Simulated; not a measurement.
# PdH3Eu, PBE: a self-consistent calculation at fixed positions

Program: an electronic-structure code (development build), plane waves with its own PAW datasets. The cell matches entry 4343724 of the Crystallography Open Database, at 1.010 times its volume per atom.

## Input

Lengths are in Å, energies in eV and positions fractional. Keys for the starting density, mixing and convergence are left out.

```yaml
crystal:
  lattice:
    - [3.812434, 0.0, 0.0]
    - [0.0, 3.812434, 0.0]
    - [0.0, 0.0, 3.812434]
  atoms:
    - { symbol: Pd, position: [0.0, 0.0, 0.0] }
    - { symbol: H, position: [0.5, 0.0, 0.0] }
    - { symbol: H, position: [0.0, 0.5, 0.0] }
    - { symbol: H, position: [0.0, 0.0, 0.5] }
    - { symbol: Eu, position: [0.5, 0.5, 0.5] }
kpoints:
  mp_grid: { grid: [5, 5, 5], shift: [0.5, 0.5, 0.5] }
magnetization:
  spin_polarized: false
scf:
  occupations: { method: fermi_dirac }
  lower_state_search: "off"
hamiltonian:
  pseudopotentials: { kind: paw }
  xc: pbe
basis:
  ecutwfc: 420
```

## Result

- Free energy: -15782.9234 eV per cell, -3156.5847 eV per atom (its zero depends on the PAW datasets)
- Energy extrapolated to zero smearing: -15782.5141 eV per cell
- Valence electrons: 38
- k-points at the start of the run: 10
- Spin: not polarised

Electrons near each atom are the smooth valence density's integral over a sphere (radii in Å: Pd 1.40, H 0.66, Eu 1.40). The spheres may overlap, only waves up to 11 Å⁻¹ are summed, and the values aren't ionic charges.

| Atom | Electrons |
|---|---|
| Pd 1 | 17.50 |
| H 2 | 0.63 |
| H 3 | 0.63 |
| H 4 | 0.63 |
| Eu 5 | 14.73 |

Long-wave Fourier components of the smooth valence density, as its integral over the cell times exp(-iG·r), in electrons:

| h k l | d, Å | Re | Im |
|---|---|---|---|
| 0 0 1 | 3.812 | 2.86 | 0.00 |
| 0 1 0 | 3.812 | 2.86 | 0.00 |
| 1 0 0 | 3.812 | 2.86 | 0.00 |
| 0 1 1 | 2.696 | 18.7 | 0.00 |
| 0 1 -1 | 2.696 | 18.7 | 0.00 |
| 1 0 1 | 2.696 | 18.7 | 0.00 |
| 1 0 -1 | 2.696 | 18.7 | 0.00 |
| 1 1 0 | 2.696 | 18.7 | 0.00 |
| 1 -1 0 | 2.696 | 18.7 | 0.00 |
| 1 1 1 | 2.201 | 0.04 | 0.00 |
| 1 1 -1 | 2.201 | 0.04 | 0.00 |
| 1 -1 1 | 2.201 | 0.04 | 0.00 |
| 1 -1 -1 | 2.201 | 0.04 | 0.00 |
| 0 0 2 | 1.906 | 13.4 | 0.00 |

This state isn't known to be the ground state.
